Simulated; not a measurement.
# NiSbMn, a composed functional: a self-consistent calculation at fixed positions

Program: an electronic-structure code (development build), plane waves with its own PAW datasets. The cell is strained, with displaced atoms. It was generated, and needn't be a real material.

## Input

Lengths are in Å, energies in eV and positions fractional. Keys for the starting density, mixing and convergence are left out.

```yaml
crystal:
  lattice:
    - [0.030084, 2.89543, 3.141496]
    - [3.018368, -0.017992, 3.189571]
    - [3.002653, 2.92779, -0.002276]
  atoms:
    - { symbol: Ni, position: [0.465606, 0.501333, 0.518289] }
    - { symbol: Sb, position: [0.006878, 0.950849, 0.976911] }
    - { symbol: Mn, position: [0.214132, 0.223765, 0.23809] }
kpoints:
  mp_grid: { grid: [5, 5, 5], shift: [0.0, 0.0, 0.5] }
magnetization:
  spin_polarized: false
scf:
  occupations: { method: fermi_dirac, width: 0.0106 }
  lower_state_search: "off"
hamiltonian:
  pseudopotentials: { kind: paw }
  xc: { exchange: r2scan, correlation: pbesol }
basis:
  ecutwfc: 500
```

## Result

- Free energy: -16263.8962 eV per cell, -5421.2987 eV per atom (its zero depends on the PAW datasets)
- Energy extrapolated to zero smearing: -16263.8948 eV per cell
- Valence electrons: 48
- k-points at the start of the run: 63
- Spin: not polarised

Electrons near each atom are the smooth valence density's integral over a sphere (radii in Å: Ni 1.38, Sb 1.40, Mn 1.40). The spheres may overlap, only waves up to 11 Å⁻¹ are summed, and the values aren't ionic charges.

| Atom | Electrons |
|---|---|
| Ni 1 | 17.43 |
| Sb 2 | 13.24 |
| Mn 3 | 14.64 |

Long-wave Fourier components of the smooth valence density, as its integral over the cell times exp(-iG·r), in electrons:

| h k l | d, Å | Re | Im |
|---|---|---|---|
| 0 1 0 | 3.520 | -3.17 | -8.05 |
| 0 0 1 | 3.498 | -3.73 | -8.19 |
| 1 1 1 | 3.493 | -10.4 | 12.8 |
| 1 0 0 | 3.448 | -1.72 | -14.5 |
| 1 1 0 | 3.166 | 12.6 | 1.18 |
| 0 1 1 | 2.995 | 11.3 | -0.31 |
| 1 0 1 | 2.920 | 12.2 | -0.83 |
| 1 2 1 | 2.192 | 22.7 | 10.0 |
| 0 1 -1 | 2.165 | 25.5 | 2.96 |
| 1 0 -1 | 2.160 | 24.8 | 3.65 |
| 2 1 1 | 2.129 | 22.6 | 10.7 |
| 1 1 2 | 2.096 | 22.9 | 7.02 |
| 1 -1 0 | 2.086 | 24.2 | 0.78 |
| 1 2 0 | 1.901 | -9.04 | 6.91 |

This state isn't known to be the ground state.
